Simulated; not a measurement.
# Ag3Tm3Ge3, r2SCAN: a self-consistent calculation at fixed positions

Program: an electronic-structure code (development build), plane waves with its own PAW datasets. The cell is a known structure type with other elements put in, at an estimated volume. It was generated, and needn't be a real material.

## Input

Lengths are in Å, energies in eV and positions fractional. Keys for the starting density, mixing and convergence are left out.

```yaml
crystal:
  lattice:
    - [7.024182, 0.0, 0.0]
    - [-3.512091, 6.083121, 0.0]
    - [0.0, 0.0, 4.065428]
  atoms:
    - { symbol: Ag, position: [0.0, 0.0, 0.0] }
    - { symbol: Tm, position: [0.5867, 0.0, 0.0] }
    - { symbol: Tm, position: [0.4133, 0.4133, 0.0] }
    - { symbol: Tm, position: [0.0, 0.5867, 0.0] }
    - { symbol: Ge, position: [0.2467, 0.0, 0.5] }
    - { symbol: Ge, position: [0.7533, 0.7533, 0.5] }
    - { symbol: Ge, position: [0.0, 0.2467, 0.5] }
    - { symbol: Ag, position: [0.3333, 0.6667, 0.5] }
    - { symbol: Ag, position: [0.6667, 0.3333, 0.5] }
kpoints:
  mp_grid: { grid: [3, 3, 5], shift: [0.0, 0.0, 0.5] }
magnetization:
  spin_polarized: false
scf:
  occupations: { method: fermi_dirac }
  lower_state_search: standard
hamiltonian:
  pseudopotentials: { kind: paw }
  xc: r2scan
basis:
  ecutwfc: 500
```

## Result

- Free energy: -74489.7301 eV per cell, -8276.6367 eV per atom (its zero depends on the PAW datasets)
- Energy extrapolated to zero smearing: -74489.2571 eV per cell
- Valence electrons: 168
- k-points at the start of the run: 23 (the crystal's symmetry wasn't imposed)
- Spin: not polarised

Electrons near each atom are the smooth valence density's integral over a sphere (radii in Å: Ag 1.40, Tm 1.40, Ge 1.40). The spheres may overlap, only waves up to 11 Å⁻¹ are summed, and the values aren't ionic charges.

| Atom | Electrons |
|---|---|
| Ag 1 | 18.37 |
| Tm 2 | 21.01 |
| Tm 3 | 21.01 |
| Tm 4 | 21.01 |
| Ge 5 | 13.05 |
| Ge 6 | 13.04 |
| Ge 7 | 13.05 |
| Ag 8 | 18.39 |
| Ag 9 | 18.39 |

Long-wave Fourier components of the smooth valence density, as its integral over the cell times exp(-iG·r), in electrons:

| h k l | d, Å | Re | Im |
|---|---|---|---|
| 0 1 0 | 6.083 | -1.49 | 0.00 |
| 1 0 0 | 6.083 | -1.49 | 0.00 |
| 1 -1 0 | 6.083 | -1.51 | 0.00 |
| 0 0 1 | 4.065 | 6.04 | 0.00 |
| 1 1 0 | 3.512 | 10.5 | 12.3 |
| 1 -2 0 | 3.512 | 10.5 | 12.3 |
| 2 -1 0 | 3.512 | 10.5 | -12.3 |
| 0 1 1 | 3.380 | 4.63 | 0.00 |
| 0 1 -1 | 3.380 | 4.63 | 0.00 |
| 1 0 1 | 3.380 | 4.63 | 0.00 |
| 1 0 -1 | 3.380 | 4.63 | 0.00 |
| 1 -1 1 | 3.380 | 4.65 | 0.00 |
| 1 -1 -1 | 3.380 | 4.65 | 0.00 |
| 0 2 0 | 3.042 | 20.7 | 0.00 |

This state isn't known to be the ground state.
